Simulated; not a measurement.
# S8Cs2Ni4Cu2, r2SCAN: a self-consistent calculation at fixed positions

Program: an electronic-structure code (development build), plane waves with its own PAW datasets. The cell is a known structure type with other elements put in, then strained and with its atoms displaced. It was generated, and needn't be a real material.

## Input

Lengths are in Å, energies in eV and positions fractional. Keys for the starting density, mixing and convergence are left out.

```yaml
crystal:
  lattice:
    - [3.804025, -0.024684, 0.035724]
    - [1.945078, -6.60088, -0.011847]
    - [-0.127776, -0.060907, -13.83163]
  atoms:
    - { symbol: S, position: [0.289927, 0.481335, 0.628731] }
    - { symbol: S, position: [0.735749, 0.513613, 0.154039] }
    - { symbol: Cs, position: [0.092284, 0.794505, 0.008695] }
    - { symbol: Cs, position: [0.939594, 0.204902, 0.500805] }
    - { symbol: S, position: [0.038254, 0.983171, 0.764665] }
    - { symbol: S, position: [0.055045, 0.99814, 0.254493] }
    - { symbol: S, position: [0.274083, 0.471449, 0.355959] }
    - { symbol: S, position: [0.73825, 0.509136, 0.857256] }
    - { symbol: Ni, position: [0.368659, 0.232021, 0.819947] }
    - { symbol: Ni, position: [0.62801, 0.782099, 0.315204] }
    - { symbol: Ni, position: [0.615414, 0.725678, 0.710636] }
    - { symbol: Ni, position: [0.351185, 0.281079, 0.215142] }
    - { symbol: S, position: [0.390917, 0.178848, 0.990174] }
    - { symbol: S, position: [0.585768, 0.84546, 0.483481] }
    - { symbol: Cu, position: [0.084001, 0.718426, 0.508939] }
    - { symbol: Cu, position: [0.838294, 0.325197, 0.012751] }
kpoints:
  mp_grid: { grid: [5, 3, 2], shift: [0.0, 0.5, 0.0] }
magnetization:
  spin_polarized: false
scf:
  occupations: { method: methfessel_paxton, width: 0.0238 }
  lower_state_search: "off"
hamiltonian:
  pseudopotentials: { kind: paw }
  xc: r2scan
basis:
  ecutwfc: 500
```

## Result

- Free energy: -55262.1913 eV per cell, -3453.8870 eV per atom (its zero depends on the PAW datasets)
- Energy extrapolated to zero smearing: -55262.1914 eV per cell
- Valence electrons: 176
- k-points at the start of the run: 16
- Spin: not polarised

Electrons near each atom are the smooth valence density's integral over a sphere (radii in Å: S 1.32, Cs 1.40, Ni 1.38, Cu 1.40). The spheres may overlap, only waves up to 11 Å⁻¹ are summed, and the values aren't ionic charges.

| Atom | Electrons |
|---|---|
| S 1 | 5.17 |
| S 2 | 5.19 |
| Cs 3 | 6.74 |
| Cs 4 | 6.77 |
| S 5 | 5.11 |
| S 6 | 5.14 |
| S 7 | 5.12 |
| S 8 | 5.15 |
| Ni 9 | 17.05 |
| Ni 10 | 17.12 |
| Ni 11 | 16.99 |
| Ni 12 | 17.10 |
| S 13 | 5.51 |
| S 14 | 5.83 |
| Cu 15 | 19.15 |
| Cu 16 | 18.89 |

Long-wave Fourier components of the smooth valence density, as its integral over the cell times exp(-iG·r), in electrons:

| h k l | d, Å | Re | Im |
|---|---|---|---|
| 0 0 1 | 13.829 | -0.35 | -2.06 |
| 0 0 2 | 6.915 | -7.39 | 7.51 |
| 0 1 0 | 6.588 | -13.3 | 0.91 |
| 0 1 1 | 5.969 | -8.63 | -48.1 |
| 0 1 -1 | 5.927 | -1.24 | -48.0 |
| 0 1 2 | 4.792 | -5.12 | 9.80 |
| 0 1 -2 | 4.748 | -8.36 | -8.92 |
| 0 0 3 | 4.610 | -1.23 | 1.73 |
| 0 1 3 | 3.793 | 7.57 | 17.6 |
| 0 1 -3 | 3.761 | -13.2 | 19.2 |
| 1 1 0 | 3.667 | -22.2 | -1.53 |
| 1 0 0 | 3.641 | -11.4 | 0.10 |
| 1 1 -1 | 3.558 | -1.58 | -18.4 |
| 1 0 -1 | 3.539 | -3.69 | 9.70 |

This state isn't known to be the ground state.
